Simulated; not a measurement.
# La4Si4Li2K2Se2, a composed functional: a self-consistent calculation at fixed positions

Program: an electronic-structure code (development build), plane waves with its own PAW datasets. The cell is a stack of two films. It was generated, and needn't be a real material.

## Input

Lengths are in Å, energies in eV and positions fractional. Keys for the starting density, mixing and convergence are left out.

```yaml
crystal:
  lattice:
    - [7.809881, 0.018439, -0.022456]
    - [0.010041, 4.305337, 0.008807]
    - [-0.032438, 0.023359, 11.441009]
  atoms:
    - { symbol: La, position: [0.269432, 0.029322, 0.45584] }
    - { symbol: La, position: [0.392321, 0.474921, 0.201964] }
    - { symbol: La, position: [0.737341, 0.03444, 0.090206] }
    - { symbol: La, position: [0.894042, 0.470553, 0.352136] }
    - { symbol: Si, position: [0.082262, 0.038992, 0.199214] }
    - { symbol: Si, position: [0.529577, 0.488281, 0.458863] }
    - { symbol: Si, position: [0.610209, 0.981503, 0.346823] }
    - { symbol: Si, position: [0.01612, 0.52578, 0.065999] }
    - { symbol: Li, position: [0.964009, 0.949817, 0.676906] }
    - { symbol: Li, position: [0.956229, 0.455865, 0.878959] }
    - { symbol: K, position: [0.605393, 0.435597, 0.668097] }
    - { symbol: K, position: [0.335606, 0.960275, 0.870452] }
    - { symbol: Se, position: [0.16496, 0.441282, 0.69431] }
    - { symbol: Se, position: [0.75779, 0.949533, 0.875978] }
kpoints:
  mp_grid: { grid: [3, 4, 2], shift: [0.0, 0.0, 0.5] }
magnetization:
  spin_polarized: false
scf:
  occupations: { method: gaussian, width: 0.0351 }
  lower_state_search: "off"
hamiltonian:
  pseudopotentials: { kind: paw }
  xc: { exchange: { rpw86: 0.45, pbe: 0.55 }, correlation: lyp }
basis:
  ecutwfc: 420
```

## Result

- Free energy: -42127.5420 eV per cell, -3009.1101 eV per atom (its zero depends on the PAW datasets)
- Energy extrapolated to zero smearing: -42127.5373 eV per cell
- Valence electrons: 116
- k-points at the start of the run: 12
- Spin: not polarised

Electrons near each atom are the smooth valence density's integral over a sphere (radii in Å: La 1.40, Si 1.40, Li 1.40, K 1.40, Se 1.40). The spheres may overlap, only waves up to 11 Å⁻¹ are summed, and the values aren't ionic charges.

| Atom | Electrons |
|---|---|
| La 1 | 8.28 |
| La 2 | 8.27 |
| La 3 | 8.44 |
| La 4 | 8.26 |
| Si 5 | 3.30 |
| Si 6 | 3.48 |
| Si 7 | 3.37 |
| Si 8 | 3.24 |
| Li 9 | 2.55 |
| Li 10 | 2.93 |
| K 11 | 7.97 |
| K 12 | 7.85 |
| Se 13 | 15.03 |
| Se 14 | 15.26 |

Long-wave Fourier components of the smooth valence density, as its integral over the cell times exp(-iG·r), in electrons:

| h k l | d, Å | Re | Im |
|---|---|---|---|
| 0 0 1 | 11.441 | 2.81 | 8.57 |
| 1 0 0 | 7.810 | 1.82 | 2.20 |
| 1 0 -1 | 6.468 | -1.25 | 12.4 |
| 1 0 1 | 6.433 | 4.42 | 20.3 |
| 0 0 2 | 5.720 | -14.0 | 7.22 |
| 1 0 -2 | 4.628 | 8.05 | 7.18 |
| 1 0 2 | 4.602 | -14.4 | 7.11 |
| 0 1 0 | 4.305 | 0.28 | -6.44 |
| 0 1 1 | 4.035 | 17.5 | 6.83 |
| 0 1 -1 | 4.024 | 18.7 | 6.23 |
| 2 0 0 | 3.905 | -20.3 | -1.43 |
| 0 0 3 | 3.814 | 0.14 | -3.04 |
| 1 1 0 | 3.778 | -10.0 | 12.7 |
| 1 -1 0 | 3.763 | 0.17 | 14.7 |

This state isn't known to be the ground state.
